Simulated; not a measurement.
# Ag4Na2, a composed functional: a self-consistent calculation at fixed positions

Program: an electronic-structure code (development build), plane waves with its own PAW datasets. The cell is a crystal's, with a point defect. It was generated, and needn't be a real material.

## Input

Lengths are in Å, energies in eV and positions fractional. Keys for the starting density, mixing and convergence are left out.

```yaml
crystal:
  lattice:
    - [0.003574, 3.853412, 3.867115]
    - [3.927007, -0.009091, 3.87978]
    - [3.97201, 3.911079, -0.054093]
  atoms:
    - { symbol: Ag, position: [0.57763, 0.624428, 0.631432] }
    - { symbol: Ag, position: [0.076919, 0.665285, 0.677424] }
    - { symbol: Ag, position: [0.618201, 0.556998, 0.144247] }
    - { symbol: Na, position: [0.640971, 0.091111, 0.553257] }
    - { symbol: Na, position: [0.037284, 0.938818, 0.014349] }
    - { symbol: Ag, position: [0.24469, 0.134392, 0.345777] }
kpoints:
  mp_grid: { grid: [4, 4, 4], shift: [0.0, 0.0, 0.0] }
magnetization:
  spin_polarized: false
scf:
  occupations: { method: tetrahedron }
  lower_state_search: "off"
hamiltonian:
  pseudopotentials: { kind: paw }
  xc: { exchange: r2scan, correlation: pbe }
basis:
  ecutwfc: 500
```

## Result

- Free energy: -33389.6994 eV per cell, -5564.9499 eV per atom (its zero depends on the PAW datasets)
- Valence electrons: 94
- k-points at the start of the run: 36
- Spin: not polarised

Electrons near each atom are the smooth valence density's integral over a sphere (radii in Å: Ag 1.40, Na 1.40). The spheres may overlap, only waves up to 11 Å⁻¹ are summed, and the values aren't ionic charges.

| Atom | Electrons |
|---|---|
| Ag 1 | 18.20 |
| Ag 2 | 18.22 |
| Ag 3 | 18.11 |
| Na 4 | 8.69 |
| Na 5 | 8.32 |
| Ag 6 | 18.05 |

Long-wave Fourier components of the smooth valence density, as its integral over the cell times exp(-iG·r), in electrons:

| h k l | d, Å | Re | Im |
|---|---|---|---|
| 0 0 1 | 4.577 | -16.5 | 2.16 |
| 0 1 0 | 4.508 | -9.96 | 17.1 |
| 1 1 1 | 4.493 | -9.03 | 0.33 |
| 1 0 0 | 4.487 | -8.39 | -0.87 |
| 0 1 1 | 3.947 | -25.5 | -7.02 |
| 1 1 0 | 3.900 | 6.04 | -14.4 |
| 1 0 1 | 3.886 | 2.26 | 14.0 |
| 1 0 -1 | 2.789 | 11.4 | -2.21 |
| 1 1 2 | 2.786 | 7.17 | -12.0 |
| 0 1 -1 | 2.776 | 15.9 | 11.2 |
| 1 2 1 | 2.760 | 15.9 | 6.68 |
| 1 -1 0 | 2.752 | 20.4 | -16.5 |
| 2 1 1 | 2.730 | 12.7 | 1.97 |
| 0 1 2 | 2.393 | 36.6 | 18.7 |

This state isn't known to be the ground state.
